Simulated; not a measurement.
# Sb4Na4Ti4O, PBE +U: a self-consistent calculation at fixed positions

Program: an electronic-structure code (development build), plane waves with its own PAW datasets. The cell is a crystal's, with a point defect. It was generated, and needn't be a real material.

## Input

Lengths are in Å, energies in eV and positions fractional. Keys for the starting density, mixing and convergence are left out.

```yaml
crystal:
  lattice:
    - [-0.003446, 8.479398, 0.096159]
    - [4.262635, -0.001723, -0.004094]
    - [2.140341, -2.216566, -8.380935]
  atoms:
    - { symbol: Sb, position: [0.940808, 0.122507, 0.753391] }
    - { symbol: Sb, position: [0.43917, 0.126186, 0.753894] }
    - { symbol: Sb, position: [0.558295, 0.876451, 0.24354] }
    - { symbol: Sb, position: [0.065396, 0.877048, 0.241978] }
    - { symbol: Na, position: [0.839287, 0.307357, 0.363455] }
    - { symbol: Na, position: [0.339343, 0.294361, 0.361376] }
    - { symbol: Na, position: [0.668036, 0.684331, 0.642589] }
    - { symbol: Na, position: [0.156039, 0.683836, 0.635663] }
    - { symbol: Ti, position: [0.247257, 0.012433, 0.993622], spin: 1.0 }
    - { symbol: Ti, position: [0.75072, 0.002777, 0.998076], spin: 1.0 }
    - { symbol: Ti, position: [0.992524, 0.497321, 0.998537], spin: 1.0 }
    - { symbol: Ti, position: [0.502696, 0.492021, 0.001093], spin: 1.0 }
    - { symbol: O, position: [0.755168, 0.512831, 0.00037] }
kpoints:
  mp_grid: { grid: [3, 4, 2], shift: [0.0, 0.0, 0.5] }
magnetization:
  spin_polarized: true
scf:
  occupations: { method: fermi_dirac, width: 0.1068 }
hamiltonian:
  pseudopotentials: { kind: paw }
  xc: pbe
  hubbard:
    sites: [{ species: Ti, l: d, u_eff: 3.28 }]
    projectors: all-electron-ortho-atomic
total_charge: 2
basis:
  ecutwfc: 420
```

## Result

- Free energy: -42462.3565 eV per cell, -3266.3351 eV per atom (its zero depends on the PAW datasets)
- Energy extrapolated to zero smearing: -42462.2904 eV per cell
- Valence electrons: 148
- k-points at the start of the run: 12
- Spin: collinear
- Total spin moment of the cell: about 5.6 μB

Electrons near each atom are the smooth valence density's integral over a sphere (radii in Å: Sb 1.40, Na 1.40, Ti 1.40, O 0.95). The spheres may overlap, only waves up to 11 Å⁻¹ are summed, and the values aren't ionic charges. The spin moments are the program's own, from other spheres that don't overlap.

| Atom | Electrons | Spin moment, μB |
|---|---|---|
| Sb 1 | 13.16 | -0.07 |
| Sb 2 | 13.13 | -0.10 |
| Sb 3 | 13.14 | -0.10 |
| Sb 4 | 13.14 | -0.07 |
| Na 5 | 8.22 | -0.01 |
| Na 6 | 8.24 | -0.01 |
| Na 7 | 8.23 | -0.01 |
| Na 8 | 8.24 | -0.01 |
| Ti 9 | 10.58 | 1.42 |
| Ti 10 | 10.78 | 0.84 |
| Ti 11 | 10.77 | 0.91 |
| Ti 12 | 10.65 | 0.95 |
| O 13 | 5.70 | -0.08 |

Long-wave Fourier components of the smooth valence density, as its integral over the cell times exp(-iG·r), in electrons:

| h k l | d, Å | Re | Im |
|---|---|---|---|
| 0 0 1 | 8.353 | 29.9 | 0.71 |
| 1 0 0 | 8.173 | 0.81 | 6.11 |
| 1 0 -1 | 6.821 | 0.60 | 5.46 |
| 1 0 1 | 5.191 | -0.63 | 6.76 |
| 1 0 -2 | 4.200 | 0.28 | 6.42 |
| 0 0 2 | 4.177 | -8.89 | 0.00 |
| 0 1 1 | 4.132 | 13.0 | -0.94 |
| 2 0 -1 | 4.131 | 14.9 | 0.36 |
| 0 1 0 | 4.128 | 16.0 | -1.65 |
| 2 0 0 | 4.087 | 13.7 | 0.46 |
| 1 -1 -1 | 3.790 | 1.20 | -6.14 |
| 1 1 0 | 3.786 | -1.55 | -5.64 |
| 1 1 1 | 3.593 | -1.06 | -5.55 |
| 1 -1 0 | 3.591 | 0.76 | -7.06 |

This state isn't known to be the ground state.
